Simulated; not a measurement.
# Na2Al2H8, PBE: a self-consistent calculation at fixed positions

Program: an electronic-structure code (development build), plane waves with its own PAW datasets. The cell is strained, with displaced atoms. It was generated, and needn't be a real material.

## Input

Lengths are in Å, energies in eV and positions fractional. Keys for the starting density, mixing and convergence are left out.

```yaml
crystal:
  lattice:
    - [-0.052285, 4.808061, -0.01472]
    - [4.812624, -0.052285, -0.018868]
    - [2.400795, 2.393979, -5.271305]
  atoms:
    - { symbol: Na, position: [0.37048, 0.109113, 0.742004] }
    - { symbol: Na, position: [0.612266, 0.858658, 0.255908] }
    - { symbol: Al, position: [0.867183, 0.618695, 0.753565] }
    - { symbol: Al, position: [0.126401, 0.371135, 0.25213] }
    - { symbol: H, position: [0.651547, 0.285887, 0.926081] }
    - { symbol: H, position: [0.795187, 0.439055, 0.422247] }
    - { symbol: H, position: [0.923382, 0.740847, 0.937446] }
    - { symbol: H, position: [0.263275, 0.127614, 0.431576] }
    - { symbol: H, position: [0.357836, 0.706251, 0.062972] }
    - { symbol: H, position: [0.220059, 0.558137, 0.573653] }
    - { symbol: H, position: [0.049791, 0.233406, 0.086153] }
    - { symbol: H, position: [0.718256, 0.870337, 0.596058] }
kpoints:
  mp_grid: { grid: [4, 4, 4], shift: [0.5, 0.5, 0.0] }
magnetization:
  spin_polarized: false
scf:
  occupations: { method: methfessel_paxton, width: 0.0617 }
  lower_state_search: "off"
hamiltonian:
  pseudopotentials: { kind: paw }
  xc: pbe
basis:
  ecutwfc: 420
```

## Result

- Free energy: -4176.0692 eV per cell, -348.0058 eV per atom (its zero depends on the PAW datasets)
- Energy extrapolated to zero smearing: -4176.0692 eV per cell
- Valence electrons: 32
- k-points at the start of the run: 32
- Spin: not polarised

Electrons near each atom are the smooth valence density's integral over a sphere (radii in Å: Na 1.40, Al 1.40, H 0.66). The spheres may overlap, only waves up to 11 Å⁻¹ are summed, and the values aren't ionic charges.

| Atom | Electrons |
|---|---|
| Na 1 | 8.33 |
| Na 2 | 8.32 |
| Al 3 | 2.50 |
| Al 4 | 2.52 |
| H 5 | 0.72 |
| H 6 | 0.70 |
| H 7 | 0.73 |
| H 8 | 0.71 |
| H 9 | 0.71 |
| H 10 | 0.68 |
| H 11 | 0.73 |
| H 12 | 0.71 |

Long-wave Fourier components of the smooth valence density, as the integral over the cell of the density times exp(-iG·r), in electrons:

| h k l | d, Å | Re | Im |
|---|---|---|---|
| 0 0 1 | 5.254 | -0.57 | 0.05 |
| 0 1 1 | 4.388 | 7.25 | 1.26 |
| 1 0 1 | 4.382 | 8.25 | 0.66 |
| 0 1 0 | 4.362 | 7.83 | 1.00 |
| 1 0 0 | 4.361 | -8.32 | -0.41 |
| 1 -1 0 | 3.438 | -0.58 | 0.19 |
| 1 1 1 | 3.364 | -0.13 | -0.03 |
| 1 -1 -1 | 2.879 | -14.1 | 0.66 |
| 1 -1 1 | 2.876 | 13.5 | -0.59 |
| 1 1 2 | 2.846 | 14.0 | 2.16 |
| 0 1 2 | 2.843 | -8.65 | -1.24 |
| 1 0 2 | 2.840 | 7.09 | 0.40 |
| 1 0 -1 | 2.823 | -6.86 | 0.07 |
| 0 1 -1 | 2.821 | -8.15 | -0.80 |

This state isn't known to be the ground state.
